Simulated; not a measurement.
# Cu2Ti4S8, PBE: a self-consistent calculation at fixed positions

Program: an electronic-structure code (development build), plane waves with its own PAW datasets. The cell matches entry 4311684 of the Crystallography Open Database, at 1.026 times its volume per atom.

## Input

Lengths are in Å, energies in eV and positions fractional. Keys for the starting density, mixing and convergence are left out.

```yaml
crystal:
  lattice:
    - [0.0, 5.04514, 5.04514]
    - [5.04514, 0.0, 5.04514]
    - [5.04514, 5.04514, 0.0]
  atoms:
    - { symbol: Cu, position: [0.125, 0.125, 0.125] }
    - { symbol: Cu, position: [0.875, 0.875, 0.875] }
    - { symbol: Ti, position: [0.5, 0.5, 0.5] }
    - { symbol: Ti, position: [0.0, 0.5, 0.5] }
    - { symbol: Ti, position: [0.5, 0.5, 0.0] }
    - { symbol: Ti, position: [0.5, 0.0, 0.5] }
    - { symbol: S, position: [0.25525, 0.25525, 0.25525] }
    - { symbol: S, position: [0.26575, 0.74475, 0.74475] }
    - { symbol: S, position: [0.25525, 0.25525, 0.73425] }
    - { symbol: S, position: [0.74475, 0.26575, 0.74475] }
    - { symbol: S, position: [0.73425, 0.25525, 0.25525] }
    - { symbol: S, position: [0.74475, 0.74475, 0.74475] }
    - { symbol: S, position: [0.25525, 0.73425, 0.25525] }
    - { symbol: S, position: [0.74475, 0.74475, 0.26575] }
kpoints:
  mp_grid: { grid: [3, 3, 3], shift: [0.0, 0.0, 0.0] }
magnetization:
  spin_polarized: false
scf:
  occupations: { method: fermi_dirac }
  lower_state_search: "off"
hamiltonian:
  pseudopotentials: { kind: paw }
  xc: pbe
basis:
  ecutwfc: 420
```

## Result

- Free energy: -30482.0386 eV per cell, -2177.2885 eV per atom (its zero depends on the PAW datasets)
- Energy extrapolated to zero smearing: -30481.9132 eV per cell
- Valence electrons: 134
- k-points at the start of the run: 4
- Spin: not polarised

Electrons near each atom are the smooth valence density's integral over a sphere (radii in Å: Cu 1.40, Ti 1.40, S 1.32). The spheres may overlap, only waves up to 11 Å⁻¹ are summed, and the values aren't ionic charges.

| Atom | Electrons |
|---|---|
| Cu 1 | 18.79 |
| Cu 2 | 18.79 |
| Ti 3 | 10.94 |
| Ti 4 | 10.94 |
| Ti 5 | 10.94 |
| Ti 6 | 10.94 |
| S 7 | 5.47 |
| S 8 | 5.47 |
| S 9 | 5.47 |
| S 10 | 5.47 |
| S 11 | 5.47 |
| S 12 | 5.47 |
| S 13 | 5.47 |
| S 14 | 5.47 |

Long-wave Fourier components of the smooth valence density, as its integral over the cell times exp(-iG·r), in electrons:

| h k l | d, Å | Re | Im |
|---|---|---|---|
| 0 0 1 | 5.826 | 2.49 | 0.00 |
| 0 1 0 | 5.826 | 2.49 | 0.00 |
| 1 0 0 | 5.826 | 2.49 | 0.00 |
| 1 1 1 | 5.826 | -2.49 | 0.00 |
| 1 2 1 | 3.567 | -31.2 | 0.00 |
| 2 1 1 | 3.567 | -31.2 | 0.00 |
| 0 1 -1 | 3.567 | 31.2 | 0.00 |
| 1 0 -1 | 3.567 | 31.2 | 0.00 |
| 1 1 2 | 3.567 | -31.2 | 0.00 |
| 1 -1 0 | 3.567 | 31.2 | 0.00 |
| 0 1 2 | 3.042 | -34.9 | 0.00 |
| 0 2 1 | 3.042 | -34.9 | 0.00 |
| 1 0 2 | 3.042 | -34.9 | 0.00 |
| 1 1 -1 | 3.042 | 34.9 | 0.00 |

This state isn't known to be the ground state.
